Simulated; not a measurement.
# La2Fe2O6, a composed functional: a self-consistent calculation at fixed positions

Program: an electronic-structure code (development build), plane waves with its own PAW datasets. The cell is a known structure type with other elements put in, at an estimated volume. It was generated, and needn't be a real material.

## Input

Lengths are in Å, energies in eV and positions fractional. Keys for the starting density, mixing and convergence are left out.

```yaml
crystal:
  lattice:
    - [2.901445, 5.02545, 0.0]
    - [-2.901445, 5.02545, 0.0]
    - [-2.901445, 1.675146, 5.319446]
  atoms:
    - { symbol: La, position: [0.35412, 0.29176, 0.06236] }
    - { symbol: La, position: [0.64588, 0.70824, 0.93764] }
    - { symbol: Fe, position: [0.14523, 0.70954, 0.43569] }
    - { symbol: Fe, position: [0.85477, 0.29046, 0.56431] }
    - { symbol: O, position: [0.55162, 0.17986, 0.75906] }
    - { symbol: O, position: [0.26852, 0.79256, 0.75906] }
    - { symbol: O, position: [0.93892, 0.50946, 0.75906] }
    - { symbol: O, position: [0.44838, 0.82014, 0.24094] }
    - { symbol: O, position: [0.73148, 0.20744, 0.24094] }
    - { symbol: O, position: [0.06108, 0.49054, 0.24094] }
kpoints:
  mp_grid: { grid: [2, 3, 2], shift: [0, 0, 0] }
magnetization:
  spin_polarized: false
scf:
  occupations: { method: fermi_dirac, width: 0.058 }
hamiltonian:
  pseudopotentials: { kind: paw }
  xc: { preset: r2scan0, exx: 0.062 }
basis:
  ecutwfc: 500
```

## Result

The hybrid ran on the mesh above. Its free energy and density were then corrected to a 4×4×4 mesh, by adding the change that an r2SCAN run showed between the two meshes.

- Free energy: -24907.4382 eV per cell, -2490.7438 eV per atom (its zero depends on the PAW datasets)
- Valence electrons: 90
- k-points at the start of the run: 8
- Spin: not polarised

Electrons near each atom are the smooth valence density's integral over a sphere (radii in Å: La 1.40, Fe 1.40, O 0.95). The spheres may overlap, only waves up to 11 Å⁻¹ are summed, and the values aren't ionic charges.

| Atom | Electrons |
|---|---|
| La 1 | 8.57 |
| La 2 | 8.57 |
| Fe 3 | 14.70 |
| Fe 4 | 14.70 |
| O 5 | 5.63 |
| O 6 | 5.63 |
| O 7 | 5.63 |
| O 8 | 5.63 |
| O 9 | 5.63 |
| O 10 | 5.63 |

Long-wave Fourier components of the smooth valence density, as its integral over the cell times exp(-iG·r), in electrons:

| h k l | d, Å | Re | Im |
|---|---|---|---|
| 0 0 1 | 5.319 | -9.67 | 0.00 |
| 0 1 1 | 4.793 | 6.51 | 0.00 |
| 1 0 0 | 4.793 | 6.51 | 0.00 |
| 1 1 0 | 4.793 | 6.51 | 0.00 |
| 1 1 1 | 4.252 | -13.1 | 0.00 |
| 0 1 0 | 4.252 | -13.1 | 0.00 |
| 1 0 -1 | 4.252 | -13.1 | 0.00 |
| 1 0 1 | 3.125 | -24.9 | 0.00 |
| 0 1 2 | 3.125 | -24.9 | 0.00 |
| 1 1 -1 | 3.125 | -24.9 | 0.00 |
| 1 2 1 | 2.901 | 17.0 | 0.00 |
| 2 1 0 | 2.901 | 17.0 | 0.00 |
| 1 -1 -1 | 2.901 | 17.0 | 0.00 |
| 1 1 2 | 2.694 | -1.45 | 0.00 |

This state isn't known to be the ground state.
